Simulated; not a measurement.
# V2Cs2Rh6, PBE: a self-consistent calculation at fixed positions

Program: an electronic-structure code (development build), plane waves with its own PAW datasets. The cell is a known structure type with other elements put in, at an estimated volume. It was generated, and needn't be a real material.

## Input

Lengths are in Å, energies in eV and positions fractional. Keys for the starting density, mixing and convergence are left out.

```yaml
crystal:
  lattice:
    - [6.39342, 0.0, 0.0]
    - [-3.19671, 5.536867, 0.0]
    - [0.0, 0.0, 5.419908]
  atoms:
    - { symbol: V, position: [0.0, 0.0, 0.0] }
    - { symbol: V, position: [0.0, 0.0, 0.5] }
    - { symbol: Cs, position: [0.3333, 0.6667, 0.75] }
    - { symbol: Cs, position: [0.6666, 0.3333, 0.25] }
    - { symbol: Rh, position: [0.1666, 0.3332, 0.25] }
    - { symbol: Rh, position: [0.8334, 0.1666, 0.75] }
    - { symbol: Rh, position: [0.6668, 0.8334, 0.25] }
    - { symbol: Rh, position: [0.8334, 0.6668, 0.75] }
    - { symbol: Rh, position: [0.1666, 0.8334, 0.25] }
    - { symbol: Rh, position: [0.3332, 0.1666, 0.75] }
kpoints:
  mp_grid: { grid: [3, 3, 4], shift: [0.0, 0.0, 0.5] }
magnetization:
  spin_polarized: false
scf:
  occupations: { method: gaussian, width: 0.0474 }
  lower_state_search: "off"
hamiltonian:
  pseudopotentials: { kind: paw }
  xc: pbe
basis:
  ecutwfc: 420
```

## Result

- Free energy: -55577.0482 eV per cell, -5557.7048 eV per atom (its zero depends on the PAW datasets)
- Energy extrapolated to zero smearing: -55577.0455 eV per cell
- Valence electrons: 146
- k-points at the start of the run: 8
- Spin: not polarised

Electrons near each atom are the smooth valence density's integral over a sphere (radii in Å: V 1.40, Cs 1.40, Rh 1.40). The spheres may overlap, only waves up to 11 Å⁻¹ are summed, and the values aren't ionic charges.

| Atom | Electrons |
|---|---|
| V 1 | 13.44 |
| V 2 | 13.44 |
| Cs 3 | 6.78 |
| Cs 4 | 6.78 |
| Rh 5 | 16.32 |
| Rh 6 | 16.32 |
| Rh 7 | 16.32 |
| Rh 8 | 16.32 |
| Rh 9 | 16.32 |
| Rh 10 | 16.32 |

Long-wave Fourier components of the smooth valence density, as its integral over the cell times exp(-iG·r), in electrons:

| h k l | d, Å | Re | Im |
|---|---|---|---|
| 0 1 0 | 5.537 | 30.9 | 0.00 |
| 1 0 0 | 5.537 | 30.9 | 0.00 |
| 1 -1 0 | 5.537 | 30.9 | 0.00 |
| 0 1 1 | 3.873 | 14.1 | 0.00 |
| 0 1 -1 | 3.873 | -14.1 | 0.00 |
| 1 0 1 | 3.873 | -14.1 | 0.00 |
| 1 0 -1 | 3.873 | 14.1 | 0.00 |
| 1 -1 1 | 3.873 | 14.1 | 0.00 |
| 1 -1 -1 | 3.873 | -14.1 | 0.00 |
| 1 1 0 | 3.197 | 1.41 | 0.00 |
| 1 -2 0 | 3.197 | 1.41 | 0.00 |
| 2 -1 0 | 3.197 | 1.41 | 0.00 |
| 0 2 0 | 2.768 | -16.8 | 0.00 |
| 2 0 0 | 2.768 | -16.8 | 0.00 |

This state isn't known to be the ground state.
